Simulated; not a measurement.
# CdPtC6O6, PBE: a self-consistent calculation at fixed positions

Program: an electronic-structure code (development build), plane waves with its own PAW datasets. The cell is disordered. It was generated, and needn't be a real material.

## Input

Lengths are in Å, energies in eV and positions fractional. Keys for the starting density, mixing and convergence are left out.

```yaml
crystal:
  lattice:
    - [6.631742, 1.355236, 1.431748]
    - [-0.997537, 7.552565, -1.164863]
    - [-0.276986, 0.849117, 6.162995]
  atoms:
    - { symbol: Cd, position: [0.395194, 0.908379, 0.071014] }
    - { symbol: Pt, position: [0.007761, 0.904469, 0.592242] }
    - { symbol: C, position: [0.461095, 0.765454, 0.557083] }
    - { symbol: C, position: [0.816901, 0.27015, 0.780723] }
    - { symbol: C, position: [0.942326, 0.082953, 0.112941] }
    - { symbol: C, position: [0.806121, 0.600406, 0.357131] }
    - { symbol: C, position: [0.707908, 0.611673, 0.804673] }
    - { symbol: C, position: [0.580288, 0.397792, 0.149419] }
    - { symbol: O, position: [0.629749, 0.061179, 0.430893] }
    - { symbol: O, position: [0.201913, 0.256828, 0.837696] }
    - { symbol: O, position: [0.192339, 0.421872, 0.200487] }
    - { symbol: O, position: [0.460666, 0.421888, 0.578236] }
    - { symbol: O, position: [0.043324, 0.652354, 0.979595] }
    - { symbol: O, position: [0.078156, 0.497052, 0.606655] }
kpoints:
  mp_grid: { grid: [3, 3, 3], shift: [0.5, 0.5, 0.0] }
magnetization:
  spin_polarized: false
scf:
  occupations: { method: fermi_dirac }
  lower_state_search: "off"
hamiltonian:
  pseudopotentials: { kind: paw }
  xc: pbe
basis:
  ecutwfc: 420
```

## Result

- Free energy: -25615.3073 eV per cell, -1829.6648 eV per atom (its zero depends on the PAW datasets)
- Energy extrapolated to zero smearing: -25614.9597 eV per cell
- Valence electrons: 98
- k-points at the start of the run: 14
- Spin: not polarised

Electrons near each atom are the smooth valence density's integral over a sphere (radii in Å: Cd 1.40, Pt 1.40, C 1.06, O 0.95). The spheres may overlap, only waves up to 11 Å⁻¹ are summed, and the values aren't ionic charges.

| Atom | Electrons |
|---|---|
| Cd 1 | 18.30 |
| Pt 2 | 16.28 |
| C 3 | 2.78 |
| C 4 | 2.74 |
| C 5 | 2.75 |
| C 6 | 2.74 |
| C 7 | 2.78 |
| C 8 | 2.75 |
| O 9 | 5.14 |
| O 10 | 5.08 |
| O 11 | 5.06 |
| O 12 | 5.08 |
| O 13 | 5.10 |
| O 14 | 5.06 |

Long-wave Fourier components of the smooth valence density, as its integral over the cell times exp(-iG·r), in electrons:

| h k l | d, Å | Re | Im |
|---|---|---|---|
| 0 1 0 | 7.700 | 9.42 | 11.1 |
| 1 0 0 | 6.789 | 5.05 | -12.3 |
| 0 0 1 | 6.114 | -0.37 | 4.99 |
| 1 1 0 | 5.194 | -1.48 | 0.95 |
| 1 0 1 | 5.043 | -12.2 | 2.24 |
| 1 -1 0 | 4.996 | -5.21 | -4.27 |
| 0 1 -1 | 4.830 | 2.24 | 3.74 |
| 0 1 1 | 4.748 | 3.02 | -3.24 |
| 1 1 1 | 4.248 | -17.3 | -14.5 |
| 1 -1 1 | 4.191 | -13.8 | 14.9 |
| 1 0 -1 | 4.168 | -8.46 | -25.9 |
| 0 2 0 | 3.850 | 16.4 | 23.1 |
| 1 1 -1 | 3.722 | -8.51 | -26.6 |
| 1 -1 -1 | 3.611 | -21.7 | -12.1 |

This state isn't known to be the ground state.
